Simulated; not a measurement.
# Nd2O6Co2, r2SCAN +U: a self-consistent calculation at fixed positions

Program: an electronic-structure code (development build), plane waves with its own PAW datasets. The cell is a known structure type with other elements put in, at an estimated volume. It was generated, and needn't be a real material.

## Input

Lengths are in Å, energies in eV and positions fractional. Keys for the starting density, mixing and convergence are left out.

```yaml
crystal:
  lattice:
    - [3.8014349, 0.0, 3.8014349]
    - [0.0, 3.8014349, 0.0]
    - [3.8014349, 0.0, -3.8014349]
  atoms:
    - { symbol: Nd, position: [0.0, 0.0, 0.0], spin: 3.0 }
    - { symbol: Nd, position: [0.5, 0.0, 0.5], spin: 3.0 }
    - { symbol: O, position: [0.25, 0.5, 0.25] }
    - { symbol: O, position: [0.75, 0.5, 0.75] }
    - { symbol: O, position: [0.25, 0.5, 0.75] }
    - { symbol: O, position: [0.75, 0.5, 0.25] }
    - { symbol: O, position: [0.0, 0.0, 0.5] }
    - { symbol: O, position: [0.5, 0.0, 0.0] }
    - { symbol: Co, position: [0.0, 0.5, 0.5], spin: 3.0 }
    - { symbol: Co, position: [0.5, 0.5, 0.0], spin: 3.0 }
kpoints:
  mp_grid: { grid: [4, 5, 4], shift: [0.0, 0.5, 0.0] }
magnetization:
  spin_polarized: true
scf:
  occupations: { method: fermi_dirac }
hamiltonian:
  pseudopotentials: { kind: paw }
  xc: r2scan
  hubbard:
    projectors: all-electron-ortho-atomic
    sites:
      - { species: Co, l: d, u_eff: 4.28 }
      - { species: Nd, l: f, u_eff: 4.26 }
basis:
  ecutwfc: 500
```

## Result

- Free energy: -28369.6572 eV per cell, -2836.9657 eV per atom (its zero depends on the PAW datasets)
- Energy extrapolated to zero smearing: -28369.6397 eV per cell
- Valence electrons: 98
- k-points at the start of the run: 42 (the crystal's symmetry wasn't imposed)
- Spin: collinear
- Total spin moment of the cell: about 10.0 μB

Electrons near each atom are the smooth valence density's integral over a sphere (radii in Å: Nd 1.40, O 0.95, Co 1.39). The spheres may overlap, only waves up to 11 Å⁻¹ are summed, and the values aren't ionic charges. The spin moments are the program's own, from other spheres that don't overlap.

| Atom | Electrons | Spin moment, μB |
|---|---|---|
| Nd 1 | 11.30 | 2.98 |
| Nd 2 | 11.30 | 2.98 |
| O 3 | 5.76 | -0.10 |
| O 4 | 5.76 | -0.10 |
| O 5 | 5.76 | -0.10 |
| O 6 | 5.76 | -0.10 |
| O 7 | 5.76 | -0.10 |
| O 8 | 5.76 | -0.10 |
| Co 9 | 17.89 | 2.06 |
| Co 10 | 17.89 | 2.06 |

Long-wave Fourier components of the smooth valence density, as the integral over the cell of the density times exp(-iG·r), in electrons:

| h k l | d, Å | Re | Im |
|---|---|---|---|
| 0 1 0 | 3.801 | -21.0 | 0.00 |
| 1 0 -1 | 3.801 | -21.0 | 0.00 |
| 1 0 1 | 3.801 | -21.0 | 0.00 |
| 1 1 0 | 3.104 | 0.04 | 0.00 |
| 1 -1 0 | 3.104 | -0.04 | 0.00 |
| 0 0 2 | 2.688 | 26.1 | 0.00 |
| 1 1 -1 | 2.688 | 26.1 | 0.00 |
| 1 -1 -1 | 2.688 | 26.1 | 0.00 |
| 1 1 1 | 2.688 | 26.1 | 0.00 |
| 1 -1 1 | 2.688 | 26.1 | 0.00 |
| 2 0 0 | 2.688 | 26.2 | 0.00 |
| 0 1 2 | 2.195 | 7.93 | 0.00 |
| 0 1 -2 | 2.195 | 7.93 | 0.00 |
| 2 1 0 | 2.195 | 7.88 | 0.00 |

This state isn't known to be the ground state. An open f shell has many self-consistent states, and a run often ends in a higher one.
